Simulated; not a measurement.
# Ni2AsSbDy2, PBE: a self-consistent calculation at fixed positions

Program: an electronic-structure code (development build), plane waves with its own PAW datasets. The cell is a crystal's, with a point defect. It was generated, and needn't be a real material.

## Input

Lengths are in Å, energies in eV and positions fractional. Keys for the starting density, mixing and convergence are left out.

```yaml
crystal:
  lattice:
    - [-3.052226, 0.027997, 3.210565]
    - [3.005508, -0.090226, 3.163846]
    - [-0.118223, 6.298105, -0.062229]
  atoms:
    - { symbol: Ni, position: [0.978606, 0.568401, 0.293803] }
    - { symbol: Ni, position: [0.462303, 0.980422, 0.798106] }
    - { symbol: As, position: [0.986723, 0.022221, 0.979746] }
    - { symbol: Sb, position: [0.449642, 0.50257, 0.569695] }
    - { symbol: Dy, position: [0.035306, 0.064799, 0.510925] }
    - { symbol: Dy, position: [0.558064, 0.517408, 0.007074] }
kpoints:
  mp_grid: { grid: [4, 4, 3], shift: [0.0, 0.5, 0.0] }
magnetization:
  spin_polarized: false
scf:
  occupations: { method: fermi_dirac }
  lower_state_search: "off"
hamiltonian:
  pseudopotentials: { kind: paw }
  xc: pbe
basis:
  ecutwfc: 420
```

## Result

- Free energy: -44226.4350 eV per cell, -7371.0725 eV per atom (its zero depends on the PAW datasets)
- Energy extrapolated to zero smearing: -44225.6716 eV per cell
- Valence electrons: 106
- k-points at the start of the run: 24
- Spin: not polarised

Electrons near each atom are the smooth valence density's integral over a sphere (radii in Å: Ni 1.38, As 1.40, Sb 1.40, Dy 1.40). The spheres may overlap, only waves up to 11 Å⁻¹ are summed, and the values aren't ionic charges.

| Atom | Electrons |
|---|---|
| Ni 1 | 17.63 |
| Ni 2 | 18.01 |
| As 3 | 14.13 |
| Sb 4 | 13.39 |
| Dy 5 | 18.18 |
| Dy 6 | 18.15 |

Long-wave Fourier components of the smooth valence density, as its integral over the cell times exp(-iG·r), in electrons:

| h k l | d, Å | Re | Im |
|---|---|---|---|
| 0 0 1 | 6.294 | 2.05 | 7.56 |
| 1 0 0 | 4.424 | 2.31 | -1.97 |
| 0 1 0 | 4.355 | 0.80 | 2.44 |
| 0 1 -1 | 3.653 | -3.67 | -21.2 |
| 1 0 1 | 3.644 | -8.64 | -18.5 |
| 1 0 -1 | 3.595 | -22.4 | 39.4 |
| 0 1 1 | 3.514 | 5.83 | 29.5 |
| 1 1 0 | 3.186 | 15.2 | -12.5 |
| 0 0 2 | 3.147 | 18.7 | 7.80 |
| 1 -1 0 | 3.027 | 18.0 | -4.59 |
| 1 1 -1 | 2.866 | -4.42 | -8.99 |
| 1 1 1 | 2.820 | 10.5 | 1.53 |
| 1 -1 1 | 2.770 | -5.94 | -1.02 |
| 1 -1 -1 | 2.688 | 7.94 | -6.92 |

This state isn't known to be the ground state.
